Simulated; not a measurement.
# F6KRb2In, revPBE: a self-consistent calculation at fixed positions

Program: an electronic-structure code (development build), plane waves with its own PAW datasets. The cell is a known structure type with other elements put in, at an estimated volume. It was generated, and needn't be a real material.

## Input

Lengths are in Å, energies in eV and positions fractional. Keys for the starting density, mixing and convergence are left out.

```yaml
crystal:
  lattice:
    - [0.0, 4.662078, 4.662078]
    - [4.662078, 0.0, 4.662078]
    - [4.662078, 4.662078, 0.0]
  atoms:
    - { symbol: F, position: [0.765, 0.235, 0.235] }
    - { symbol: F, position: [0.235, 0.765, 0.235] }
    - { symbol: F, position: [0.235, 0.765, 0.765] }
    - { symbol: F, position: [0.765, 0.235, 0.765] }
    - { symbol: F, position: [0.235, 0.235, 0.765] }
    - { symbol: F, position: [0.765, 0.765, 0.235] }
    - { symbol: K, position: [0.5, 0.5, 0.5] }
    - { symbol: Rb, position: [0.25, 0.25, 0.25] }
    - { symbol: Rb, position: [0.75, 0.75, 0.75] }
    - { symbol: In, position: [0.0, 0.0, 0.0] }
kpoints:
  mp_grid: { grid: [4, 4, 4], shift: [0.0, 0.0, 0.0] }
magnetization:
  spin_polarized: false
scf:
  occupations: { method: methfessel_paxton, width: 0.1139 }
  lower_state_search: "off"
hamiltonian:
  pseudopotentials: { kind: paw }
  xc: revpbe
basis:
  ecutwfc: 420
```

## Result

- Free energy: -18558.5625 eV per cell, -1855.8562 eV per atom (its zero depends on the PAW datasets)
- Energy extrapolated to zero smearing: -18558.5625 eV per cell
- Valence electrons: 82
- k-points at the start of the run: 8
- Spin: not polarised

Electrons near each atom are the smooth valence density's integral over a sphere (radii in Å: F 0.96, K 1.40, Rb 1.40, In 1.40). The spheres may overlap, only waves up to 11 Å⁻¹ are summed, and the values aren't ionic charges.

| Atom | Electrons |
|---|---|
| F 1 | 6.68 |
| F 2 | 6.68 |
| F 3 | 6.68 |
| F 4 | 6.68 |
| F 5 | 6.68 |
| F 6 | 6.68 |
| K 7 | 7.96 |
| Rb 8 | 7.44 |
| Rb 9 | 7.44 |
| In 10 | 11.32 |

Long-wave Fourier components of the smooth valence density, as its integral over the cell times exp(-iG·r), in electrons:

| h k l | d, Å | Re | Im |
|---|---|---|---|
| 0 1 0 | 5.383 | 6.90 | 0.00 |
| 1 0 0 | 5.383 | 6.90 | 0.00 |
| 1 1 1 | 5.383 | 6.90 | 0.00 |
| 0 0 1 | 5.383 | 6.90 | 0.00 |
| 0 1 1 | 4.662 | 17.4 | 0.00 |
| 1 0 1 | 4.662 | 17.4 | 0.00 |
| 1 1 0 | 4.662 | 17.4 | 0.00 |
| 1 2 1 | 3.297 | 11.7 | 0.00 |
| 1 -1 0 | 3.297 | 11.7 | 0.00 |
| 2 1 1 | 3.297 | 11.7 | 0.00 |
| 0 1 -1 | 3.297 | 11.7 | 0.00 |
| 1 0 -1 | 3.297 | 11.7 | 0.00 |
| 1 1 2 | 3.297 | 11.7 | 0.00 |
| 0 1 2 | 2.811 | 1.32 | 0.00 |

This state isn't known to be the ground state.
